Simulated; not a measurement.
# Sn2H8, PBE: a self-consistent calculation at fixed positions

Program: an electronic-structure code (development build), plane waves with its own PAW datasets. The cell is strained, with displaced atoms. It was generated, and needn't be a real material.

## Input

Lengths are in Å, energies in eV and positions fractional. Keys for the starting density, mixing and convergence are left out.

```yaml
crystal:
  lattice:
    - [0.110664, 4.73954, -0.083796]
    - [4.236462, -2.261789, 0.167887]
    - [-0.309702, 2.506781, -8.243714]
  atoms:
    - { symbol: Sn, position: [0.910372, 0.760089, 0.760809] }
    - { symbol: Sn, position: [0.053264, 0.250223, 0.252767] }
    - { symbol: H, position: [0.959633, 0.468732, 0.800524] }
    - { symbol: H, position: [0.307804, 0.061323, 0.702252] }
    - { symbol: H, position: [0.022989, 0.530323, 0.208492] }
    - { symbol: H, position: [0.664619, 0.952043, 0.302826] }
    - { symbol: H, position: [0.728119, 0.65002, 0.582617] }
    - { symbol: H, position: [0.669696, 0.85552, 0.944745] }
    - { symbol: H, position: [0.244656, 0.3558, 0.43342] }
    - { symbol: H, position: [0.301631, 0.152245, 0.082899] }
kpoints:
  mp_grid: { grid: [5, 4, 3], shift: [0.0, 0.5, 0.0] }
magnetization:
  spin_polarized: false
scf:
  occupations: { method: fermi_dirac }
  lower_state_search: "off"
hamiltonian:
  pseudopotentials: { kind: paw }
  xc: pbe
basis:
  ecutwfc: 420
```

## Result

- Free energy: -12172.1047 eV per cell, -1217.2105 eV per atom (its zero depends on the PAW datasets)
- Energy extrapolated to zero smearing: -12172.1047 eV per cell
- Valence electrons: 36
- k-points at the start of the run: 30
- Spin: not polarised

Electrons near each atom are the smooth valence density's integral over a sphere (radii in Å: Sn 1.40, H 0.66). The spheres may overlap, only waves up to 11 Å⁻¹ are summed, and the values aren't ionic charges.

| Atom | Electrons |
|---|---|
| Sn 1 | 12.50 |
| Sn 2 | 12.61 |
| H 3 | 0.70 |
| H 4 | 0.63 |
| H 5 | 0.75 |
| H 6 | 0.65 |
| H 7 | 0.60 |
| H 8 | 0.64 |
| H 9 | 0.58 |
| H 10 | 0.66 |

Long-wave Fourier components of the smooth valence density, as its integral over the cell times exp(-iG·r), in electrons:

| h k l | d, Å | Re | Im |
|---|---|---|---|
| 0 0 1 | 8.183 | 0.59 | -0.10 |
| 0 1 0 | 4.278 | 0.58 | -0.11 |
| 1 0 0 | 4.102 | 18.2 | 2.01 |
| 1 0 1 | 4.094 | -8.41 | -0.50 |
| 0 0 2 | 4.092 | -20.8 | 1.55 |
| 1 -1 1 | 4.000 | 18.3 | 1.96 |
| 0 1 -1 | 3.914 | 20.8 | 0.34 |
| 1 -1 0 | 3.876 | 9.27 | 1.44 |
| 0 1 1 | 3.679 | -18.5 | 1.36 |
| 1 -1 2 | 3.365 | -7.36 | -0.50 |
| 1 0 -1 | 3.351 | 8.39 | 1.32 |
| 1 0 2 | 3.338 | -18.3 | -0.39 |
| 1 -1 -1 | 3.155 | -16.6 | -3.01 |
| 0 1 -2 | 3.074 | 0.57 | 0.18 |

This state isn't known to be the ground state.
